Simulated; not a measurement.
# Cu2O4Cr2, a composed functional: a self-consistent calculation at fixed positions

Program: an electronic-structure code (development build), plane waves with its own PAW datasets. The cell is strained, with displaced atoms. It was generated, and needn't be a real material.

## Input

Lengths are in Å, energies in eV and positions fractional. Keys for the starting density, mixing and convergence are left out.

```yaml
crystal:
  lattice:
    - [2.888318, -0.017763, -0.111168]
    - [-1.459542, 2.644442, 0.052344]
    - [-0.42613, -0.014341, 11.033691]
  atoms:
    - { symbol: Cu, position: [0.293932, 0.640969, 0.264098] }
    - { symbol: Cu, position: [0.618057, 0.318164, 0.742899] }
    - { symbol: O, position: [0.341243, 0.673594, 0.096044] }
    - { symbol: O, position: [0.68181, 0.341482, 0.593974] }
    - { symbol: O, position: [0.242768, 0.623067, 0.426455] }
    - { symbol: O, position: [0.705943, 0.353446, 0.92389] }
    - { symbol: Cr, position: [0.006599, 0.020212, 0.992737] }
    - { symbol: Cr, position: [0.049972, 0.975424, 0.498595] }
kpoints:
  mp_grid: { grid: [7, 7, 2], shift: [0.0, 0.0, 0.0] }
magnetization:
  spin_polarized: false
scf:
  occupations: { method: fermi_dirac }
  lower_state_search: "off"
hamiltonian:
  pseudopotentials: { kind: paw }
  xc:
    exchange: { pbe: { weight: 1.0, kappa: 0.518, mu: 0.1176 } }
    correlation: pbesol
basis:
  ecutwfc: 420
```

## Result

- Free energy: -22096.3242 eV per cell, -2762.0405 eV per atom (its zero depends on the PAW datasets)
- Energy extrapolated to zero smearing: -22096.1840 eV per cell
- Valence electrons: 90
- k-points at the start of the run: 50
- Spin: not polarised

Electrons near each atom are the smooth valence density's integral over a sphere (radii in Å: Cu 1.40, O 0.95, Cr 1.40). The spheres may overlap, only waves up to 11 Å⁻¹ are summed, and the values aren't ionic charges.

| Atom | Electrons |
|---|---|
| Cu 1 | 19.01 |
| Cu 2 | 19.27 |
| O 3 | 5.67 |
| O 4 | 5.85 |
| O 5 | 5.89 |
| O 6 | 5.82 |
| Cr 7 | 14.61 |
| Cr 8 | 15.03 |

Long-wave Fourier components of the smooth valence density, as its integral over the cell times exp(-iG·r), in electrons:

| h k l | d, Å | Re | Im |
|---|---|---|---|
| 0 0 1 | 11.009 | -2.55 | 0.56 |
| 0 0 2 | 5.505 | 0.35 | 1.41 |
| 0 0 3 | 3.670 | 5.69 | 0.80 |
| 0 0 4 | 2.752 | 35.6 | 1.76 |
| 0 1 0 | 2.635 | -6.73 | -1.81 |
| 0 1 -1 | 2.565 | -27.3 | -5.52 |
| 0 1 1 | 2.561 | 30.7 | 0.85 |
| 1 -1 0 | 2.542 | -5.32 | -5.17 |
| 1 0 0 | 2.516 | -1.90 | -6.55 |
| 1 -1 -1 | 2.513 | -27.3 | 0.52 |
| 1 0 -1 | 2.490 | 28.3 | 10.2 |
| 1 -1 1 | 2.441 | 31.3 | 8.14 |
| 1 0 1 | 2.417 | -28.4 | -1.96 |
| 0 1 -2 | 2.380 | 26.7 | 2.45 |

This state isn't known to be the ground state.
